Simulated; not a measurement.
# CsCdN3O6, PBE with spin-orbit coupling: a self-consistent calculation at fixed positions

Program: an electronic-structure code (development build), plane waves with its own PAW datasets. The cell is strained, with displaced atoms. It was generated, and needn't be a real material.

## Input

Lengths are in Å, energies in eV and positions fractional. Keys for the starting density, mixing and convergence are left out.

```yaml
crystal:
  lattice:
    - [5.284446, -0.128784, 0.015261]
    - [-0.128784, 5.543913, 0.133605]
    - [0.015261, 0.133605, 5.531418]
  atoms:
    - { symbol: Cs, position: [0.005811, 0.001675, 0.003729] }
    - { symbol: Cd, position: [0.500643, 0.499416, 0.497067] }
    - { symbol: "N", position: [0.006084, 0.497749, 0.505473] }
    - { symbol: "N", position: [0.491903, 0.996992, 0.509726] }
    - { symbol: "N", position: [0.484838, 0.497333, 0.015385] }
    - { symbol: O, position: [0.996595, 0.232788, 0.491787] }
    - { symbol: O, position: [0.012061, 0.752221, 0.493725] }
    - { symbol: O, position: [0.505928, 0.010271, 0.243739] }
    - { symbol: O, position: [0.501689, 0.99168, 0.757352] }
    - { symbol: O, position: [0.235013, 0.495358, 0.984558] }
    - { symbol: O, position: [0.762275, 0.492753, 0.998719] }
kpoints:
  mp_grid: { grid: [4, 3, 3], shift: [0.0, 0.5, 0.5] }
magnetization:
  noncollinear: true
  spin_orbit: true
scf:
  occupations: { method: fermi_dirac }
hamiltonian:
  pseudopotentials: { kind: paw_fr }
  xc: pbe
basis:
  ecutwfc: 420
```

## Result

- Free energy: -18466.0066 eV per cell, -1678.7279 eV per atom (its zero depends on the PAW datasets)
- Energy extrapolated to zero smearing: -18465.7832 eV per cell
- Valence electrons: 80
- k-points at the start of the run: 19
- Spin: spinor wavefunctions, with every site's spin moment under 0.01 μB

Electrons near each atom are the smooth valence density's integral over a sphere (radii in Å: Cs 1.40, Cd 1.40, N 1.02, O 0.95). The spheres may overlap, only waves up to 11 Å⁻¹ are summed, and the values aren't ionic charges.

| Atom | Electrons |
|---|---|
| Cs 1 | 6.73 |
| Cd 2 | 18.49 |
| N 3 | 4.96 |
| N 4 | 5.02 |
| N 5 | 5.13 |
| O 6 | 5.48 |
| O 7 | 5.56 |
| O 8 | 5.48 |
| O 9 | 5.61 |
| O 10 | 5.67 |
| O 11 | 5.48 |

Long-wave Fourier components of the smooth valence density, as its integral over the cell times exp(-iG·r), in electrons:

| h k l | d, Å | Re | Im |
|---|---|---|---|
| 0 1 0 | 5.534 | -14.7 | -0.64 |
| 0 0 1 | 5.527 | -15.0 | -0.46 |
| 1 0 0 | 5.280 | -14.3 | -0.93 |
| 0 1 1 | 4.009 | 5.90 | -0.40 |
| 1 -1 0 | 3.915 | 5.66 | 0.31 |
| 1 0 1 | 3.832 | 7.33 | 0.37 |
| 0 1 -1 | 3.819 | 6.87 | -0.52 |
| 1 0 -1 | 3.804 | 6.22 | -0.04 |
| 1 1 0 | 3.732 | 6.51 | 0.21 |
| 1 -1 -1 | 3.239 | -1.41 | 1.34 |
| 1 -1 1 | 3.152 | -2.99 | -0.91 |
| 1 1 1 | 3.149 | -2.76 | -0.89 |
| 1 1 -1 | 3.040 | -3.38 | 1.49 |
| 0 2 0 | 2.767 | 31.8 | 0.09 |

A later search on this cell and these settings reached a state 50 meV per atom lower, so the state above isn't the ground state.
